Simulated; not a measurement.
# FeI6Rb2K, PBE: a self-consistent calculation at fixed positions

Program: an electronic-structure code (development build), plane waves with its own PAW datasets. The cell is a known structure type with other elements put in, then strained and with its atoms displaced. It was generated, and needn't be a real material.

## Input

Lengths are in Å, energies in eV and positions fractional. Keys for the starting density, mixing and convergence are left out.

```yaml
crystal:
  lattice:
    - [-0.01817, 5.55576, 5.573244]
    - [5.483697, -0.203937, 5.759011]
    - [5.441359, 5.699189, -0.161599]
  atoms:
    - { symbol: Fe, position: [0.001255, 0.993933, 0.00439] }
    - { symbol: I, position: [0.786812, 0.213874, 0.209333] }
    - { symbol: I, position: [0.215122, 0.775833, 0.21577] }
    - { symbol: I, position: [0.22259, 0.768776, 0.782637] }
    - { symbol: I, position: [0.780412, 0.220338, 0.791669] }
    - { symbol: I, position: [0.210394, 0.211183, 0.795575] }
    - { symbol: I, position: [0.77967, 0.788558, 0.210898] }
    - { symbol: Rb, position: [0.250723, 0.247158, 0.253735] }
    - { symbol: Rb, position: [0.74722, 0.752447, 0.745278] }
    - { symbol: K, position: [0.494166, 0.499883, 0.499877] }
kpoints:
  mp_grid: { grid: [3, 3, 3], shift: [0.5, 0.5, 0.0] }
magnetization:
  spin_polarized: false
scf:
  occupations: { method: methfessel_paxton, width: 0.0278 }
  lower_state_search: "off"
hamiltonian:
  pseudopotentials: { kind: paw }
  xc: pbe
basis:
  ecutwfc: 420
```

## Result

- Free energy: -57636.6134 eV per cell, -5763.6613 eV per atom (its zero depends on the PAW datasets)
- Energy extrapolated to zero smearing: -57636.6130 eV per cell
- Valence electrons: 145
- k-points at the start of the run: 14
- Spin: not polarised

Electrons near each atom are the smooth valence density's integral over a sphere (radii in Å: Fe 1.40, I 1.40, Rb 1.40, K 1.40). The spheres may overlap, only waves up to 11 Å⁻¹ are summed, and the values aren't ionic charges.

| Atom | Electrons |
|---|---|
| Fe 1 | 16.47 |
| I 2 | 15.27 |
| I 3 | 15.21 |
| I 4 | 15.22 |
| I 5 | 15.19 |
| I 6 | 15.22 |
| I 7 | 15.22 |
| Rb 8 | 7.44 |
| Rb 9 | 7.44 |
| K 10 | 7.90 |

Long-wave Fourier components of the smooth valence density, as its integral over the cell times exp(-iG·r), in electrons:

| h k l | d, Å | Re | Im |
|---|---|---|---|
| 0 1 0 | 6.677 | 25.0 | 0.92 |
| 0 0 1 | 6.610 | 28.6 | -0.55 |
| 1 0 0 | 6.403 | 25.4 | -0.30 |
| 1 1 1 | 6.375 | 27.0 | 0.16 |
| 1 1 0 | 5.739 | 39.8 | 1.25 |
| 1 0 1 | 5.721 | 39.6 | 0.06 |
| 0 1 1 | 5.471 | 38.7 | -2.88 |
| 0 1 -1 | 4.180 | 10.7 | 0.29 |
| 1 -1 0 | 3.975 | 8.79 | 2.32 |
| 1 2 1 | 3.968 | 9.31 | -1.43 |
| 1 0 -1 | 3.953 | 10.4 | 1.54 |
| 2 1 1 | 3.935 | 10.0 | -0.25 |
| 1 1 2 | 3.933 | 10.6 | -1.39 |
| 1 2 0 | 3.510 | -1.82 | 0.55 |

This state isn't known to be the ground state.
